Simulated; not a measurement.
# CsV, PBE: a self-consistent calculation at fixed positions

Program: an electronic-structure code (development build), plane waves with its own PAW datasets. The cell is a known structure type with other elements put in, at an estimated volume. It was generated, and needn't be a real material.

## Input

Lengths are in Å, energies in eV and positions fractional. Keys for the starting density, mixing and convergence are left out.

```yaml
crystal:
  lattice:
    - [0.0, 3.359917, 3.359917]
    - [3.359917, 0.0, 3.359917]
    - [3.359917, 3.359917, 0.0]
  atoms:
    - { symbol: Cs, position: [0.0, 0.0, 0.0] }
    - { symbol: V, position: [0.5, 0.5, 0.5] }
kpoints:
  mp_grid: { grid: [5, 5, 5], shift: [0.0, 0.0, 0.0] }
magnetization:
  spin_polarized: false
scf:
  occupations: { method: fermi_dirac }
  lower_state_search: "off"
hamiltonian:
  pseudopotentials: { kind: paw }
  xc: pbe
basis:
  ecutwfc: 420
```

## Result

- Free energy: -8577.3218 eV per cell, -4288.6609 eV per atom (its zero depends on the PAW datasets)
- Energy extrapolated to zero smearing: -8577.1400 eV per cell
- Valence electrons: 22
- k-points at the start of the run: 10
- Spin: not polarised

Electrons near each atom are the smooth valence density's integral over a sphere (radii in Å: Cs 1.40, V 1.40). The spheres may overlap, only waves up to 11 Å⁻¹ are summed, and the values aren't ionic charges.

| Atom | Electrons |
|---|---|
| Cs 1 | 6.71 |
| V 2 | 11.65 |

Long-wave Fourier components of the smooth valence density, as its integral over the cell times exp(-iG·r), in electrons:

| h k l | d, Å | Re | Im |
|---|---|---|---|
| 0 0 1 | 3.880 | -5.21 | 0.00 |
| 0 1 0 | 3.880 | -5.21 | 0.00 |
| 1 0 0 | 3.880 | -5.21 | 0.00 |
| 1 1 1 | 3.880 | -5.21 | 0.00 |
| 0 1 1 | 3.360 | 12.5 | 0.00 |
| 1 0 1 | 3.360 | 12.5 | 0.00 |
| 1 1 0 | 3.360 | 12.5 | 0.00 |
| 0 1 -1 | 2.376 | 8.48 | 0.00 |
| 1 0 -1 | 2.376 | 8.48 | 0.00 |
| 1 1 2 | 2.376 | 8.48 | 0.00 |
| 1 2 1 | 2.376 | 8.48 | 0.00 |
| 1 -1 0 | 2.376 | 8.48 | 0.00 |
| 2 1 1 | 2.376 | 8.48 | 0.00 |
| 0 1 2 | 2.026 | -5.24 | 0.00 |

This state isn't known to be the ground state.
